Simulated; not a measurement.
# Pt2Ga4, PBEsol: a self-consistent calculation at fixed positions

Program: an electronic-structure code (development build), plane waves with its own PAW datasets. The cell is strained, with displaced atoms. It was generated, and needn't be a real material.

## Input

Lengths are in Å, energies in eV and positions fractional. Keys for the starting density, mixing and convergence are left out.

```yaml
crystal:
  lattice:
    - [-3.085756, -0.049822, 3.0039]
    - [3.039661, 0.031555, 2.957805]
    - [0.081377, 5.923786, -0.018267]
  atoms:
    - { symbol: Pt, position: [0.016174, 0.981711, 0.966844] }
    - { symbol: Pt, position: [0.493412, 0.498123, 0.536407] }
    - { symbol: Ga, position: [0.000382, 0.492406, 0.273623] }
    - { symbol: Ga, position: [0.541152, 0.983648, 0.777279] }
    - { symbol: Ga, position: [0.979527, 0.530229, 0.762659] }
    - { symbol: Ga, position: [0.486599, 0.013459, 0.241484] }
kpoints:
  mp_grid: { grid: [4, 4, 3], shift: [0.0, 0.5, 0.5] }
magnetization:
  spin_polarized: false
scf:
  occupations: { method: fermi_dirac }
  lower_state_search: "off"
hamiltonian:
  pseudopotentials: { kind: paw }
  xc: pbesol
basis:
  ecutwfc: 420
```

## Result

- Free energy: -39743.0733 eV per cell, -6623.8456 eV per atom (its zero depends on the PAW datasets)
- Energy extrapolated to zero smearing: -39743.0460 eV per cell
- Valence electrons: 88
- k-points at the start of the run: 24
- Spin: not polarised

Electrons near each atom are the smooth valence density's integral over a sphere (radii in Å: Pt 1.40, Ga 1.40). The spheres may overlap, only waves up to 11 Å⁻¹ are summed, and the values aren't ionic charges.

| Atom | Electrons |
|---|---|
| Pt 1 | 17.31 |
| Pt 2 | 17.19 |
| Ga 3 | 11.96 |
| Ga 4 | 12.45 |
| Ga 5 | 12.46 |
| Ga 6 | 11.97 |

Long-wave Fourier components of the smooth valence density, as its integral over the cell times exp(-iG·r), in electrons:

| h k l | d, Å | Re | Im |
|---|---|---|---|
| 0 0 1 | 5.922 | 1.86 | 6.79 |
| 1 0 0 | 4.304 | 0.25 | 1.16 |
| 0 1 0 | 4.239 | 0.02 | 3.13 |
| 1 0 -1 | 3.521 | 25.4 | -0.41 |
| 0 1 1 | 3.471 | 22.3 | 1.59 |
| 1 0 1 | 3.444 | 16.7 | -0.06 |
| 0 1 -1 | 3.424 | 30.8 | 2.16 |
| 1 -1 0 | 3.062 | -13.5 | -2.78 |
| 1 1 0 | 2.981 | -14.3 | 2.29 |
| 0 0 2 | 2.961 | -15.4 | 5.74 |
| 1 -1 -1 | 2.750 | -0.44 | -7.39 |
| 1 -1 1 | 2.690 | -2.31 | 2.89 |
| 1 1 -1 | 2.669 | 1.09 | -4.30 |
| 1 1 1 | 2.656 | -3.58 | 4.33 |

This state isn't known to be the ground state.
